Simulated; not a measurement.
# Sm3Yb, r2SCAN: a self-consistent calculation at fixed positions

Program: an electronic-structure code (development build), plane waves with its own PAW datasets. The cell is a known structure type with other elements put in, at an estimated volume. It was generated, and needn't be a real material.

## Input

Lengths are in Å, energies in eV and positions fractional. Keys for the starting density, mixing and convergence are left out.

```yaml
crystal:
  lattice:
    - [4.824359, 0.0, 0.0]
    - [0.0, 4.824359, 0.0]
    - [0.0, 0.0, 4.824359]
  atoms:
    - { symbol: Sm, position: [0.0, 0.5, 0.5] }
    - { symbol: Sm, position: [0.5, 0.0, 0.5] }
    - { symbol: Sm, position: [0.5, 0.5, 0.0] }
    - { symbol: Yb, position: [0.0, 0.0, 0.0] }
kpoints:
  mp_grid: { grid: [4, 4, 4], shift: [0.5, 0.5, 0.5] }
magnetization:
  spin_polarized: false
scf:
  occupations: { method: fermi_dirac }
  lower_state_search: standard
hamiltonian:
  pseudopotentials: { kind: paw }
  xc: r2scan
basis:
  ecutwfc: 500
```

## Result

- Free energy: -38564.4273 eV per cell, -9641.1068 eV per atom (its zero depends on the PAW datasets)
- Energy extrapolated to zero smearing: -38564.2286 eV per cell
- Valence electrons: 72
- k-points at the start of the run: 32 (the crystal's symmetry wasn't imposed)
- Spin: not polarised

Electrons near each atom are the smooth valence density's integral over a sphere (radii in Å: Sm 1.40, Yb 1.40). The spheres may overlap, only waves up to 11 Å⁻¹ are summed, and the values aren't ionic charges.

| Atom | Electrons |
|---|---|
| Sm 1 | 13.85 |
| Sm 2 | 13.85 |
| Sm 3 | 13.84 |
| Yb 4 | 22.16 |

Long-wave Fourier components of the smooth valence density, as its integral over the cell times exp(-iG·r), in electrons:

| h k l | d, Å | Re | Im |
|---|---|---|---|
| 0 0 1 | 4.824 | 8.05 | 0.00 |
| 0 1 0 | 4.824 | 8.05 | 0.00 |
| 1 0 0 | 4.824 | 8.05 | 0.00 |
| 0 1 1 | 3.411 | 7.90 | 0.00 |
| 0 1 -1 | 3.411 | 7.90 | 0.00 |
| 1 0 1 | 3.411 | 7.90 | 0.00 |
| 1 0 -1 | 3.411 | 7.90 | 0.00 |
| 1 1 0 | 3.411 | 7.90 | 0.00 |
| 1 -1 0 | 3.411 | 7.90 | 0.00 |
| 1 1 1 | 2.785 | 39.6 | 0.00 |
| 1 1 -1 | 2.785 | 39.6 | 0.00 |
| 1 -1 1 | 2.785 | 39.6 | 0.00 |
| 1 -1 -1 | 2.785 | 39.6 | 0.00 |
| 0 0 2 | 2.412 | 34.6 | 0.00 |

This state isn't known to be the ground state.
